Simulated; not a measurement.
# Si4Zn4Ba2, r2SCAN: a self-consistent calculation at fixed positions

Program: an electronic-structure code (development build), plane waves with its own PAW datasets. The cell is a known structure type with other elements put in, at an estimated volume, with no exact symmetry. It was generated, and needn't be a real material.

## Input

Lengths are in Å, energies in eV and positions fractional. Keys for the starting density, mixing and convergence are left out.

```yaml
crystal:
  lattice:
    - [4.40230603, -0.02113555, 0.01723007]
    - [-0.02113555, 4.36983196, 0.00650615]
    - [0.04162267, 0.0157174, 10.62103389]
  atoms:
    - { symbol: Si, position: [0.99527, 0.475753, 0.869513] }
    - { symbol: Si, position: [0.491166, 0.989742, 0.148992] }
    - { symbol: Zn, position: [0.018349, 0.541381, 0.618729] }
    - { symbol: Zn, position: [0.517938, 0.994032, 0.367846] }
    - { symbol: Ba, position: [0.96589, 0.503183, 0.253484] }
    - { symbol: Ba, position: [0.476278, 0.995295, 0.750147] }
    - { symbol: Si, position: [0.996594, 0.982065, 0.484499] }
    - { symbol: Si, position: [0.518181, 0.539723, 0.506323] }
    - { symbol: Zn, position: [0.003298, 0.987495, 0.994371] }
    - { symbol: Zn, position: [0.525666, 0.481359, 0.98581] }
kpoints:
  mp_grid: { grid: [4, 4, 2], shift: [0.0, 0.5, 0.5] }
magnetization:
  spin_polarized: false
scf:
  occupations: { method: fermi_dirac }
  lower_state_search: "off"
hamiltonian:
  pseudopotentials: { kind: paw }
  xc: r2scan
basis:
  ecutwfc: 500
```

## Result

- Free energy: -27790.0201 eV per cell, -2779.0020 eV per atom (its zero depends on the PAW datasets)
- Energy extrapolated to zero smearing: -27789.9780 eV per cell
- Valence electrons: 84
- k-points at the start of the run: 16
- Spin: not polarised

Electrons near each atom are the smooth valence density's integral over a sphere (radii in Å: Si 1.40, Zn 1.40, Ba 1.40). The spheres may overlap, only waves up to 11 Å⁻¹ are summed, and the values aren't ionic charges.

| Atom | Electrons |
|---|---|
| Si 1 | 3.35 |
| Si 2 | 3.24 |
| Zn 3 | 11.48 |
| Zn 4 | 11.60 |
| Ba 5 | 7.45 |
| Ba 6 | 7.43 |
| Si 7 | 3.26 |
| Si 8 | 3.25 |
| Zn 9 | 11.27 |
| Zn 10 | 11.29 |

Long-wave Fourier components of the smooth valence density, as the integral over the cell of the density times exp(-iG·r), in electrons:

| h k l | d, Å | Re | Im |
|---|---|---|---|
| 0 0 1 | 10.621 | 4.02 | 0.25 |
| 0 0 2 | 5.310 | 11.4 | 3.32 |
| 1 0 0 | 4.402 | 0.09 | 1.99 |
| 0 1 0 | 4.370 | 0.41 | 3.45 |
| 1 0 1 | 4.078 | 2.89 | 6.76 |
| 1 0 -1 | 4.055 | -3.59 | -4.55 |
| 0 1 1 | 4.045 | -0.73 | -10.2 |
| 0 1 -1 | 4.037 | 1.39 | 3.58 |
| 0 0 3 | 3.540 | 25.4 | 5.31 |
| 1 0 2 | 3.402 | -0.33 | -14.3 |
| 0 1 2 | 3.379 | 0.78 | 14.1 |
| 1 0 -2 | 3.376 | 4.57 | 16.3 |
| 0 1 -2 | 3.369 | -4.07 | -13.9 |
| 1 -1 0 | 3.116 | -7.22 | -4.23 |

This state isn't known to be the ground state.
